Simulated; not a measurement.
# Sb2Rh6, PBE: a self-consistent calculation at fixed positions

Program: an electronic-structure code (development build), plane waves with its own PAW datasets. The cell is a known structure type with other elements put in, then strained and with its atoms displaced. It was generated, and needn't be a real material.

## Input

Lengths are in Å, energies in eV and positions fractional. Keys for the starting density, mixing and convergence are left out.

```yaml
crystal:
  lattice:
    - [2.981074, 5.208038, 0.028346]
    - [-2.976192, 5.205219, 0.04137]
    - [-0.010384, 0.032091, 4.790223]
  atoms:
    - { symbol: Sb, position: [0.315662, 0.339411, 0.244464] }
    - { symbol: Sb, position: [0.690895, 0.655917, 0.781921] }
    - { symbol: Rh, position: [0.83322, 0.838232, 0.255061] }
    - { symbol: Rh, position: [0.176732, 0.651375, 0.744433] }
    - { symbol: Rh, position: [0.312494, 0.845887, 0.268858] }
    - { symbol: Rh, position: [0.16145, 0.174365, 0.752714] }
    - { symbol: Rh, position: [0.876117, 0.324258, 0.257617] }
    - { symbol: Rh, position: [0.697458, 0.133498, 0.748772] }
kpoints:
  mp_grid: { grid: [4, 4, 4], shift: [0.5, 0.0, 0.5] }
magnetization:
  spin_polarized: false
scf:
  occupations: { method: fermi_dirac }
  lower_state_search: "off"
hamiltonian:
  pseudopotentials: { kind: paw }
  xc: pbe
basis:
  ecutwfc: 420
```

## Result

- Free energy: -51385.7169 eV per cell, -6423.2146 eV per atom (its zero depends on the PAW datasets)
- Energy extrapolated to zero smearing: -51385.5601 eV per cell
- Valence electrons: 132
- k-points at the start of the run: 32
- Spin: not polarised

Electrons near each atom are the smooth valence density's integral over a sphere (radii in Å: Sb 1.40, Rh 1.40). The spheres may overlap, only waves up to 11 Å⁻¹ are summed, and the values aren't ionic charges.

| Atom | Electrons |
|---|---|
| Sb 1 | 13.03 |
| Sb 2 | 12.99 |
| Rh 3 | 16.02 |
| Rh 4 | 16.02 |
| Rh 5 | 15.98 |
| Rh 6 | 16.05 |
| Rh 7 | 16.08 |
| Rh 8 | 15.96 |

Long-wave Fourier components of the smooth valence density, as its integral over the cell times exp(-iG·r), in electrons:

| h k l | d, Å | Re | Im |
|---|---|---|---|
| 1 1 0 | 5.206 | -1.91 | -0.10 |
| 1 0 0 | 5.173 | 12.0 | -2.04 |
| 0 1 0 | 5.169 | 3.91 | -0.74 |
| 0 0 1 | 4.790 | -0.37 | -0.12 |
| 1 1 1 | 3.549 | -7.96 | 0.32 |
| 0 1 1 | 3.532 | 0.96 | -1.37 |
| 1 0 1 | 3.520 | -1.70 | 0.47 |
| 1 0 -1 | 3.510 | -0.20 | 3.98 |
| 1 1 -1 | 3.502 | 3.04 | -1.44 |
| 0 1 -1 | 3.495 | -4.45 | 1.18 |
| 2 1 0 | 3.000 | -4.98 | -5.69 |
| 1 2 0 | 2.998 | -3.74 | 3.87 |
| 1 -1 0 | 2.979 | -2.25 | 7.66 |
| 2 2 0 | 2.603 | -36.6 | 2.25 |

This state isn't known to be the ground state.
